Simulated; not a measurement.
# Er2As4Mg2, PBE: a self-consistent calculation at fixed positions

Program: an electronic-structure code (development build), plane waves with its own PAW datasets. The cell is a known structure type with other elements put in, then strained and with its atoms displaced. It was generated, and needn't be a real material.

## Input

Lengths are in Å, energies in eV and positions fractional. Keys for the starting density, mixing and convergence are left out.

```yaml
crystal:
  lattice:
    - [4.068747, 0.055557, -0.01292]
    - [0.055557, 3.961569, 0.093424]
    - [-0.032767, 0.236933, 10.111787]
  atoms:
    - { symbol: Er, position: [0.272207, 0.266538, 0.258628] }
    - { symbol: Er, position: [0.80581, 0.756224, 0.78639] }
    - { symbol: As, position: [0.71224, 0.261012, 0.002599] }
    - { symbol: As, position: [0.20216, 0.693708, 0.99948] }
    - { symbol: As, position: [0.775314, 0.737474, 0.360058] }
    - { symbol: As, position: [0.232842, 0.248054, 0.63863] }
    - { symbol: Mg, position: [0.799739, 0.261572, 0.496638] }
    - { symbol: Mg, position: [0.232693, 0.788652, 0.482141] }
kpoints:
  mp_grid: { grid: [5, 5, 2], shift: [0.5, 0.0, 0.5] }
magnetization:
  spin_polarized: true
scf:
  occupations: { method: fermi_dirac }
hamiltonian:
  pseudopotentials: { kind: paw }
  xc: pbe
basis:
  ecutwfc: 420
```

## Result

- Free energy: -47450.3105 eV per cell, -5931.2888 eV per atom (its zero depends on the PAW datasets)
- Energy extrapolated to zero smearing: -47450.1428 eV per cell
- Valence electrons: 124
- k-points at the start of the run: 25
- Spin: collinear
- Total spin moment of the cell: about 4.7 μB

Electrons near each atom are the smooth valence density's integral over a sphere (radii in Å: Er 1.40, As 1.40, Mg 1.40). The spheres may overlap, only waves up to 11 Å⁻¹ are summed, and the values aren't ionic charges. The spin moments are the program's own, from other spheres that don't overlap.

| Atom | Electrons | Spin moment, μB |
|---|---|---|
| Er 1 | 20.01 | 2.36 |
| Er 2 | 19.99 | 2.44 |
| As 3 | 13.99 | -0.01 |
| As 4 | 14.04 | -0.01 |
| As 5 | 14.54 | 0.00 |
| As 6 | 14.37 | 0.00 |
| Mg 7 | 9.71 | 0.00 |
| Mg 8 | 9.66 | 0.00 |

Long-wave Fourier components of the smooth valence density, as its integral over the cell times exp(-iG·r), in electrons:

| h k l | d, Å | Re | Im |
|---|---|---|---|
| 0 0 1 | 10.103 | -5.10 | -2.06 |
| 0 0 2 | 5.052 | 3.07 | 12.1 |
| 1 0 0 | 4.067 | 10.8 | -1.11 |
| 0 1 0 | 3.957 | -5.40 | -0.86 |
| 1 0 -1 | 3.783 | 11.1 | -2.25 |
| 1 0 1 | 3.764 | -17.4 | 12.3 |
| 0 1 1 | 3.745 | -19.5 | 7.27 |
| 0 1 -1 | 3.627 | 8.70 | 1.36 |
| 0 0 3 | 3.368 | 18.4 | 0.23 |
| 0 1 2 | 3.189 | -29.4 | -0.24 |
| 1 0 -2 | 3.180 | 24.1 | -0.95 |
| 1 0 2 | 3.157 | -22.7 | 4.98 |
| 0 1 -2 | 3.046 | 24.7 | 0.76 |
| 1 1 0 | 2.877 | -15.6 | 12.5 |

This state isn't known to be the ground state. An open f shell has many self-consistent states, and a run often ends in a higher one.
